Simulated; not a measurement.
# O4B4, r2SCAN: a self-consistent calculation at fixed positions

Program: an electronic-structure code (development build), plane waves with its own PAW datasets. The cell is a known structure type with other elements put in, then strained and with its atoms displaced. It was generated, and needn't be a real material.

## Input

Lengths are in Å, energies in eV and positions fractional. Keys for the starting density, mixing and convergence are left out.

```yaml
crystal:
  lattice:
    - [3.1277, 0.036213, -0.00337]
    - [1.509825, -4.696736, -0.026127]
    - [0.005027, -0.024442, -4.525359]
  atoms:
    - { symbol: O, position: [0.424526, 0.110999, 0.735295] }
    - { symbol: O, position: [0.551722, 0.886665, 0.250992] }
    - { symbol: B, position: [0.083431, 0.807166, 0.92953] }
    - { symbol: B, position: [0.908172, 0.195733, 0.43591] }
    - { symbol: B, position: [0.923255, 0.20412, 0.059468] }
    - { symbol: B, position: [0.111268, 0.804633, 0.554357] }
    - { symbol: O, position: [0.730363, 0.538164, 0.752799] }
    - { symbol: O, position: [0.297572, 0.449039, 0.247874] }
kpoints:
  mp_grid: { grid: [6, 4, 4], shift: [0.0, 0.0, 0.5] }
magnetization:
  spin_polarized: false
scf:
  occupations: { method: fermi_dirac, width: 0.1382 }
  lower_state_search: "off"
hamiltonian:
  pseudopotentials: { kind: paw }
  xc: r2scan
basis:
  ecutwfc: 500
```

## Result

- Free energy: -2881.7282 eV per cell, -360.2160 eV per atom (its zero depends on the PAW datasets)
- Energy extrapolated to zero smearing: -2881.6484 eV per cell
- Valence electrons: 36
- k-points at the start of the run: 48
- Spin: not polarised

Electrons near each atom are the smooth valence density's integral over a sphere (radii in Å: O 0.95, B 1.15). The spheres may overlap, only waves up to 11 Å⁻¹ are summed, and the values aren't ionic charges.

| Atom | Electrons |
|---|---|
| O 1 | 5.47 |
| O 2 | 5.47 |
| B 3 | 2.41 |
| B 4 | 2.46 |
| B 5 | 2.43 |
| B 6 | 2.45 |
| O 7 | 5.44 |
| O 8 | 5.44 |

Long-wave Fourier components of the smooth valence density, as its integral over the cell times exp(-iG·r), in electrons:

| h k l | d, Å | Re | Im |
|---|---|---|---|
| 0 1 0 | 4.714 | 0.60 | -0.39 |
| 0 0 1 | 4.525 | -0.41 | -0.01 |
| 0 1 1 | 3.282 | 0.80 | 0.11 |
| 0 1 -1 | 3.247 | -1.88 | 0.20 |
| 1 0 0 | 2.989 | -5.90 | -0.60 |
| 1 1 0 | 2.948 | -5.23 | -0.85 |
| 1 0 -1 | 2.495 | 4.01 | -0.63 |
| 1 0 1 | 2.493 | -3.26 | 1.12 |
| 1 1 1 | 2.476 | 4.57 | -0.59 |
| 1 1 -1 | 2.464 | -4.10 | 0.37 |
| 0 2 0 | 2.357 | 5.50 | 0.58 |
| 0 0 2 | 2.263 | -12.7 | -0.50 |
| 1 -1 0 | 2.243 | -0.05 | -0.60 |
| 1 2 0 | 2.192 | -1.63 | -0.29 |

This state isn't known to be the ground state.
